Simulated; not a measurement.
# Er9S9, PBE: a self-consistent calculation at fixed positions

Program: an electronic-structure code (development build), plane waves with its own PAW datasets. The cell is a slab in vacuum. It was generated, and needn't be a real material.

## Input

Lengths are in Å, energies in eV and positions fractional. Keys for the starting density, mixing and convergence are left out.

```yaml
crystal:
  lattice:
    - [3.843113, 0.0, 0.0]
    - [-2.09451, 3.323991, 0.0]
    - [0.0, 0.0, 35.568714]
  atoms:
    - { symbol: Er, position: [0.750927, 0.222463, 0.064927] }
    - { symbol: Er, position: [0.383908, 0.566542, 0.143226] }
    - { symbol: Er, position: [0.049239, 0.943522, 0.235094] }
    - { symbol: Er, position: [0.678105, 0.215689, 0.32255] }
    - { symbol: Er, position: [0.348671, 0.582119, 0.39816] }
    - { symbol: Er, position: [0.923973, 0.752625, 0.49241] }
    - { symbol: Er, position: [0.511207, 0.076025, 0.577895] }
    - { symbol: Er, position: [0.228603, 0.438472, 0.660585] }
    - { symbol: Er, position: [0.812677, 0.741111, 0.741709] }
    - { symbol: S, position: [0.325339, 0.512706, 0.022404] }
    - { symbol: S, position: [0.998781, 0.888711, 0.106395] }
    - { symbol: S, position: [0.740897, 0.275748, 0.193194] }
    - { symbol: S, position: [0.350013, 0.547787, 0.273943] }
    - { symbol: S, position: [0.934783, 0.874034, 0.36418] }
    - { symbol: S, position: [0.561867, 0.160713, 0.452491] }
    - { symbol: S, position: [0.222981, 0.473457, 0.522509] }
    - { symbol: S, position: [0.872545, 0.793653, 0.61555] }
    - { symbol: S, position: [0.401443, 0.099329, 0.707266] }
kpoints:
  mp_grid: { grid: [6, 5, 1], shift: [0.5, 0.5, 0.0] }
magnetization:
  spin_polarized: false
scf:
  occupations: { method: fermi_dirac }
  lower_state_search: "off"
hamiltonian:
  pseudopotentials: { kind: paw }
  xc: pbe
basis:
  ecutwfc: 420
```

## Result

- Free energy: -116922.7766 eV per cell, -6495.7098 eV per atom (its zero depends on the PAW datasets)
- Energy extrapolated to zero smearing: -116920.5515 eV per cell
- Valence electrons: 252
- k-points at the start of the run: 15
- Spin: not polarised

Electrons near each atom are the smooth valence density's integral over a sphere (radii in Å: Er 1.40, S 1.32). The spheres may overlap, only waves up to 11 Å⁻¹ are summed, and the values aren't ionic charges.

| Atom | Electrons |
|---|---|
| Er 1 | 20.23 |
| Er 2 | 20.24 |
| Er 3 | 20.26 |
| Er 4 | 20.19 |
| Er 5 | 20.34 |
| Er 6 | 20.55 |
| Er 7 | 20.20 |
| Er 8 | 20.24 |
| Er 9 | 20.33 |
| S 10 | 5.30 |
| S 11 | 5.72 |
| S 12 | 5.51 |
| S 13 | 5.59 |
| S 14 | 5.81 |
| S 15 | 5.55 |
| S 16 | 5.71 |
| S 17 | 5.64 |
| S 18 | 5.78 |

Long-wave Fourier components of the smooth valence density, as its integral over the cell times exp(-iG·r), in electrons:

| h k l | d, Å | Re | Im |
|---|---|---|---|
| 0 0 1 | 35.569 | -55.3 | -42.5 |
| 0 0 2 | 17.784 | -13.2 | -51.5 |
| 0 0 3 | 11.856 | 15.2 | -28.8 |
| 0 0 4 | 8.892 | 0.56 | -6.11 |
| 0 0 5 | 7.114 | -17.5 | 3.11 |
| 0 0 6 | 5.928 | -13.5 | -16.5 |
| 0 0 7 | 5.081 | -11.7 | -9.15 |
| 0 0 8 | 4.446 | 19.5 | 5.12 |
| 0 0 9 | 3.952 | -12.9 | -6.70 |
| 0 0 10 | 3.557 | -18.2 | -0.11 |
| 1 -1 0 | 3.401 | 4.69 | 6.54 |
| 1 -1 1 | 3.386 | 8.06 | 24.5 |
| 1 -1 -1 | 3.386 | -9.01 | 1.79 |
| 1 -1 2 | 3.341 | -20.1 | 0.49 |

This state isn't known to be the ground state.
